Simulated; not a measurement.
# Se3Cu2Al2, PBE: a self-consistent calculation at fixed positions

Program: an electronic-structure code (development build), plane waves with its own PAW datasets. The cell is a crystal's, with a point defect. It was generated, and needn't be a real material.

## Input

Lengths are in Å, energies in eV and positions fractional. Keys for the starting density, mixing and convergence are left out.

```yaml
crystal:
  lattice:
    - [0.002807, 5.438563, -0.043118]
    - [5.329337, 0.002807, 0.033343]
    - [2.633655, 2.762605, -5.298323]
  atoms:
    - { symbol: Se, position: [0.375582, 0.395526, 0.747843] }
    - { symbol: Se, position: [0.623214, 0.130437, 0.253752] }
    - { symbol: Se, position: [0.140132, 0.618808, 0.247109] }
    - { symbol: Cu, position: [0.014782, 0.011864, 0.984766] }
    - { symbol: Cu, position: [0.750737, 0.246471, 0.501893] }
    - { symbol: Al, position: [0.497365, 0.487478, 0.000171] }
    - { symbol: Al, position: [0.234836, 0.739041, 0.50628] }
  symmetry: { detect: false, time_reversal: true }
kpoints:
  mp_grid: { grid: [4, 4, 4], shift: [0.5, 0.0, 0.5] }
magnetization:
  spin_polarized: true
scf:
  occupations: { method: cold, width: 0.0209 }
  lower_state_search: "off"
hamiltonian:
  pseudopotentials: { kind: paw }
  xc: pbe
total_charge: 2
basis:
  ecutwfc: 420
```

## Result

- Free energy: -30748.2810 eV per cell, -4392.6116 eV per atom (its zero depends on the PAW datasets)
- Energy extrapolated to zero smearing: -30748.2812 eV per cell
- Valence electrons: 90
- k-points at the start of the run: 32
- Spin: collinear, with every site's spin moment under 0.01 μB

Electrons near each atom are the smooth valence density's integral over a sphere (radii in Å: Se 1.40, Cu 1.40, Al 1.40). The spheres may overlap, only waves up to 11 Å⁻¹ are summed, and the values aren't ionic charges.

| Atom | Electrons |
|---|---|
| Se 1 | 15.28 |
| Se 2 | 15.17 |
| Se 3 | 15.23 |
| Cu 4 | 18.38 |
| Cu 5 | 18.46 |
| Al 6 | 2.27 |
| Al 7 | 2.11 |

Long-wave Fourier components of the smooth valence density, as its integral over the cell times exp(-iG·r), in electrons:

| h k l | d, Å | Re | Im |
|---|---|---|---|
| 0 0 1 | 5.293 | -0.33 | -12.2 |
| 1 0 1 | 4.869 | 24.3 | -24.4 |
| 1 0 0 | 4.806 | 4.82 | 3.24 |
| 0 1 0 | 4.784 | 4.22 | -25.9 |
| 0 1 1 | 4.736 | 22.7 | 6.18 |
| 1 1 1 | 3.808 | 12.5 | -0.73 |
| 1 -1 0 | 3.804 | -12.4 | 2.82 |
| 1 -1 1 | 3.119 | 29.9 | 33.7 |
| 1 1 2 | 3.095 | 28.1 | -32.8 |
| 1 1 0 | 3.088 | 32.6 | 31.0 |
| 1 -1 -1 | 3.060 | 30.5 | -34.7 |
| 1 0 2 | 2.982 | 22.2 | 23.6 |
| 0 1 -1 | 2.959 | 7.14 | 19.9 |
| 1 0 -1 | 2.939 | 7.45 | -10.2 |

This state isn't known to be the ground state.
